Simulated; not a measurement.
# Pt2Cu5, a composed functional +U: a self-consistent calculation at fixed positions

Program: an electronic-structure code (development build), plane waves with its own PAW datasets. The cell is a crystal's, with a point defect. It was generated, and needn't be a real material.

## Input

Lengths are in Å, energies in eV and positions fractional. Keys for the starting density, mixing and convergence are left out.

```yaml
crystal:
  lattice:
    - [7.439632, -0.02967, -0.033077]
    - [-0.014835, 3.750832, 0.028542]
    - [-0.016538, 0.028542, 3.710808]
  atoms:
    - { symbol: Pt, position: [0.994858, 0.890187, 0.995422] }
    - { symbol: Pt, position: [0.481408, 0.981309, 0.905955] }
    - { symbol: Cu, position: [0.019554, 0.521967, 0.526668] }
    - { symbol: Cu, position: [0.504705, 0.430365, 0.531502] }
    - { symbol: Cu, position: [0.268486, 0.992034, 0.476824] }
    - { symbol: Cu, position: [0.774583, 0.998915, 0.534627] }
    - { symbol: Cu, position: [0.74382, 0.567065, 0.967606] }
kpoints:
  mp_grid: { grid: [3, 5, 5], shift: [0.5, 0.0, 0.5] }
magnetization:
  spin_polarized: false
scf:
  occupations: { method: gaussian, width: 0.0164 }
  lower_state_search: "off"
hamiltonian:
  pseudopotentials: { kind: paw }
  xc: { exchange: r2scan, correlation: pbe }
  hubbard:
    projectors: all-electron-ortho-atomic
    sites: [{ species: Cu, l: d, u_eff: 6.34 }]
basis:
  ecutwfc: 500
```

## Result

- Free energy: -58216.9479 eV per cell, -8316.7068 eV per atom (its zero depends on the PAW datasets)
- Energy extrapolated to zero smearing: -58216.9478 eV per cell
- Valence electrons: 131
- k-points at the start of the run: 38
- Spin: not polarised

Electrons near each atom are the smooth valence density's integral over a sphere (radii in Å: Pt 1.40, Cu 1.40). The spheres may overlap, only waves up to 11 Å⁻¹ are summed, and the values aren't ionic charges.

| Atom | Electrons |
|---|---|
| Pt 1 | 17.25 |
| Pt 2 | 17.25 |
| Cu 3 | 18.92 |
| Cu 4 | 19.03 |
| Cu 5 | 18.84 |
| Cu 6 | 18.86 |
| Cu 7 | 19.03 |

Eigenvalues of the Hubbard occupation matrices (for one spin):

- Cu 3 3d: 0.98 0.99 0.99 0.99 0.99
- Cu 4 3d: 0.98 0.99 0.99 0.99 0.99
- Cu 5 3d: 0.97 0.99 0.99 0.99 0.99
- Cu 6 3d: 0.98 0.99 0.99 0.99 0.99
- Cu 7 3d: 0.98 0.99 0.99 0.99 0.99

Long-wave Fourier components of the smooth valence density, as its integral over the cell times exp(-iG·r), in electrons:

| h k l | d, Å | Re | Im |
|---|---|---|---|
| 1 0 0 | 7.439 | -0.04 | 14.9 |
| 0 1 0 | 3.750 | 9.91 | 12.7 |
| 2 0 0 | 3.720 | 10.2 | 6.31 |
| 0 0 1 | 3.710 | -23.3 | 17.7 |
| 1 -1 0 | 3.360 | 2.60 | -28.2 |
| 1 1 0 | 3.338 | -7.92 | 0.94 |
| 1 0 -1 | 3.332 | 8.59 | 22.0 |
| 1 0 1 | 3.309 | -6.55 | 9.71 |
| 0 1 1 | 2.658 | 0.49 | 14.9 |
| 2 -1 0 | 2.651 | -22.7 | 18.3 |
| 2 0 -1 | 2.639 | 3.89 | -8.44 |
| 2 1 0 | 2.631 | -23.3 | 11.8 |
| 0 1 -1 | 2.618 | 2.42 | 16.2 |
| 2 0 1 | 2.615 | 2.31 | 4.95 |

This state isn't known to be the ground state.
